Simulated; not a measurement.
# F2, LDA: a self-consistent calculation at fixed positions

Program: an electronic-structure code (development build), plane waves with its own PAW datasets. The cell is a crystal's, with a point defect. It was generated, and needn't be a real material.

## Input

Lengths are in Å, energies in eV and positions fractional. Keys for the starting density, mixing and convergence are left out.

```yaml
crystal:
  lattice:
    - [0.056369, 2.950518, 2.646692]
    - [2.760658, 0.018213, 2.684848]
    - [2.733348, 2.961364, 0.045524]
  atoms:
    - { symbol: F, position: [0.284982, 0.340936, 0.115932] }
    - { symbol: F, position: [0.690875, 0.925208, 0.685969] }
kpoints:
  mp_grid: { grid: [6, 6, 6], shift: [0.5, 0.0, 0.5] }
magnetization:
  spin_polarized: false
scf:
  occupations: { method: cold, width: 0.0363 }
  lower_state_search: "off"
hamiltonian:
  pseudopotentials: { kind: paw }
  xc: lda
basis:
  ecutwfc: 420
```

## Result

- Free energy: -1578.7501 eV per cell, -789.3751 eV per atom (its zero depends on the PAW datasets)
- Energy extrapolated to zero smearing: -1578.7495 eV per cell
- Valence electrons: 14
- k-points at the start of the run: 108
- Spin: not polarised

Electrons near each atom are the smooth valence density's integral over a sphere (radii in Å: F 0.96). The spheres may overlap, only waves up to 11 Å⁻¹ are summed, and the values aren't ionic charges.

| Atom | Electrons |
|---|---|
| F 1 | 6.21 |
| F 2 | 6.21 |

Long-wave Fourier components of the smooth valence density, as its integral over the cell times exp(-iG·r), in electrons:

| h k l | d, Å | Re | Im |
|---|---|---|---|
| 1 1 1 | 3.236 | -2.03 | 0.28 |
| 0 1 0 | 3.210 | 1.90 | -2.11 |
| 0 0 1 | 3.160 | 1.91 | 1.37 |
| 1 0 0 | 3.145 | -3.12 | -0.24 |
| 1 0 1 | 2.947 | -7.85 | -6.59 |
| 0 1 1 | 2.718 | -8.57 | 1.86 |
| 1 1 0 | 2.642 | -7.00 | 6.66 |
| 1 1 2 | 2.008 | 6.22 | 3.27 |
| 1 -1 0 | 1.988 | 3.91 | 5.05 |
| 2 1 1 | 1.970 | 7.38 | -0.46 |
| 0 1 -1 | 1.965 | 0.83 | -7.36 |
| 1 2 1 | 1.925 | 3.71 | -5.46 |
| 1 0 -1 | 1.865 | 5.25 | -3.19 |
| 2 1 2 | 1.756 | 0.62 | 0.39 |

This state isn't known to be the ground state.
